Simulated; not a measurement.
# O6NiMoSr2, r2SCAN +U: a self-consistent calculation at fixed positions

Program: an electronic-structure code (development build), plane waves with its own PAW datasets. The cell is strained, with displaced atoms. It was generated, and needn't be a real material.

## Input

Lengths are in Å, energies in eV and positions fractional. Keys for the starting density, mixing and convergence are left out.

```yaml
crystal:
  lattice:
    - [-0.033878, 5.730471, -0.095016]
    - [5.686067, -0.033878, -0.032048]
    - [2.848893, 2.915889, -4.080169]
  atoms:
    - { symbol: O, position: [0.218557, 0.238644, 0.533826], spin: 0.0 }
    - { symbol: O, position: [0.729488, 0.718273, 0.496761], spin: 0.0 }
    - { symbol: Ni, position: [0.523736, 0.506726, 0.996166], spin: 2.0 }
    - { symbol: Mo, position: [0.010125, 0.997868, 0.000371], spin: 2.0 }
    - { symbol: Sr, position: [0.756768, 0.258154, 0.486491], spin: 0.0 }
    - { symbol: Sr, position: [0.271886, 0.76859, 0.469423], spin: 0.0 }
    - { symbol: O, position: [0.233396, 0.28235, 0.003315], spin: 0.0 }
    - { symbol: O, position: [0.288765, 0.8108, 0.978035], spin: 0.0 }
    - { symbol: O, position: [0.770254, 0.718049, 0.033378], spin: 0.0 }
    - { symbol: O, position: [0.704597, 0.222915, 0.016047], spin: 0.0 }
kpoints:
  mp_grid: { grid: [4, 4, 5], shift: [0.5, 0.0, 0.5] }
magnetization:
  spin_polarized: true
scf:
  occupations: { method: fermi_dirac, width: 0.0429 }
hamiltonian:
  pseudopotentials: { kind: paw }
  xc: r2scan
  hubbard:
    projectors: all-electron-ortho-atomic
    sites:
      - { species: Mo, l: d, u_eff: 1.59 }
      - { species: Ni, l: d, u_eff: 6.28 }
      - { species: O, l: p, u_eff: 0.0 }
    v: [{ species: [Mo, O], l: [d, p], v: 0.34, r_cut: 2.261 }]
total_charge: -1
basis:
  ecutwfc: 500
```

## Result

- Free energy: -21329.9246 eV per cell, -2132.9925 eV per atom (its zero depends on the PAW datasets)
- Energy extrapolated to zero smearing: -21329.9246 eV per cell
- Valence electrons: 89
- k-points at the start of the run: 40
- Spin: collinear
- Total spin moment of the cell: about 3.0 μB

Electrons near each atom are the smooth valence density's integral over a sphere (radii in Å: O 0.95, Ni 1.38, Mo 1.40, Sr 1.40). The spheres may overlap, only waves up to 11 Å⁻¹ are summed, and the values aren't ionic charges. The spin moments are the program's own, from other spheres that don't overlap.

| Atom | Electrons | Spin moment, μB |
|---|---|---|
| O 1 | 5.78 | 0.01 |
| O 2 | 5.75 | 0.01 |
| Ni 3 | 17.71 | 1.72 |
| Mo 4 | 13.36 | 0.52 |
| Sr 5 | 8.05 | 0.00 |
| Sr 6 | 8.04 | 0.00 |
| O 7 | 5.73 | 0.06 |
| O 8 | 5.78 | 0.07 |
| O 9 | 5.79 | 0.06 |
| O 10 | 5.75 | 0.05 |

Long-wave Fourier components of the smooth valence density, as its integral over the cell times exp(-iG·r), in electrons:

| h k l | d, Å | Re | Im |
|---|---|---|---|
| 1 0 1 | 4.739 | -3.57 | 0.96 |
| 0 1 1 | 4.666 | -2.44 | 0.37 |
| 0 1 0 | 4.615 | -4.69 | 0.29 |
| 1 0 0 | 4.591 | -6.98 | 1.78 |
| 1 -1 0 | 4.060 | 22.0 | -3.41 |
| 0 0 1 | 4.015 | 22.9 | -1.39 |
| 1 1 1 | 4.011 | 21.2 | 0.26 |
| 1 1 2 | 2.884 | 20.3 | -0.54 |
| 1 -1 1 | 2.877 | 19.5 | -2.20 |
| 2 0 1 | 2.864 | 20.7 | -2.19 |
| 0 2 1 | 2.843 | 21.0 | 3.13 |
| 1 -1 -1 | 2.833 | 19.8 | -4.60 |
| 1 1 0 | 2.794 | 18.5 | -7.39 |
| 2 -1 1 | 2.466 | -1.08 | 1.54 |

This state isn't known to be the ground state.
